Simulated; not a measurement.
# Cs2Cl6Re, a composed functional: a self-consistent calculation at fixed positions

Program: an electronic-structure code (development build), plane waves with its own PAW datasets. The cell matches entry 1539495 of the Crystallography Open Database, at 1.016 times its volume per atom.

## Input

Lengths are in Å, energies in eV and positions fractional. Keys for the starting density, mixing and convergence are left out.

```yaml
crystal:
  lattice:
    - [0.0, 5.154632, 5.154632]
    - [5.154632, 0.0, 5.154632]
    - [5.154632, 5.154632, 0.0]
  atoms:
    - { symbol: Cs, position: [0.25, 0.25, 0.25] }
    - { symbol: Cs, position: [0.75, 0.75, 0.75] }
    - { symbol: Cl, position: [0.7698, 0.2302, 0.2302] }
    - { symbol: Cl, position: [0.2302, 0.7698, 0.2302] }
    - { symbol: Cl, position: [0.2302, 0.7698, 0.7698] }
    - { symbol: Cl, position: [0.7698, 0.2302, 0.7698] }
    - { symbol: Cl, position: [0.2302, 0.2302, 0.7698] }
    - { symbol: Cl, position: [0.7698, 0.7698, 0.2302] }
    - { symbol: Re, position: [0.0, 0.0, 0.0] }
kpoints:
  mp_grid: { grid: [2, 2, 2], shift: [0, 0, 0] }
magnetization:
  spin_polarized: false
scf:
  occupations: { method: fermi_dirac }
hamiltonian:
  pseudopotentials: { kind: paw }
  xc:
    exchange: hjs_pbesol
    correlation: pbesol
    exx: { coeff: 0.291, omega: 0.201 }
basis:
  ecutwfc: 420
```

## Result

The hybrid ran on the mesh above. Its free energy and density were then corrected to a 3×3×3 mesh, by adding the change that a PBEsol run showed between the two meshes.

- Free energy: -28433.0641 eV per cell, -3159.2293 eV per atom (its zero depends on the PAW datasets)
- Valence electrons: 75
- k-points at the start of the run: 3
- Spin: not polarised

Electrons near each atom are the smooth valence density's integral over a sphere (radii in Å: Cs 1.40, Cl 1.28, Re 1.40). The spheres may overlap, only waves up to 11 Å⁻¹ are summed, and the values aren't ionic charges.

| Atom | Electrons |
|---|---|
| Cs 1 | 6.68 |
| Cs 2 | 6.68 |
| Cl 3 | 6.25 |
| Cl 4 | 6.25 |
| Cl 5 | 6.25 |
| Cl 6 | 6.25 |
| Cl 7 | 6.25 |
| Cl 8 | 6.25 |
| Re 9 | 13.54 |

Long-wave Fourier components of the smooth valence density, as its integral over the cell times exp(-iG·r), in electrons:

| h k l | d, Å | Re | Im |
|---|---|---|---|
| 0 0 1 | 5.952 | 16.9 | 0.00 |
| 0 1 0 | 5.952 | 16.9 | 0.00 |
| 1 0 0 | 5.952 | 16.9 | 0.00 |
| 1 1 1 | 5.952 | 16.9 | 0.00 |
| 0 1 1 | 5.155 | 11.4 | 0.00 |
| 1 0 1 | 5.155 | 11.4 | 0.00 |
| 1 1 0 | 5.155 | 11.4 | 0.00 |
| 0 1 -1 | 3.645 | 9.56 | 0.00 |
| 1 0 -1 | 3.645 | 9.56 | 0.00 |
| 1 1 2 | 3.645 | 9.56 | 0.00 |
| 1 2 1 | 3.645 | 9.56 | 0.00 |
| 1 -1 0 | 3.645 | 9.56 | 0.00 |
| 2 1 1 | 3.645 | 9.56 | 0.00 |
| 0 1 2 | 3.108 | 7.47 | 0.00 |

This state isn't known to be the ground state.
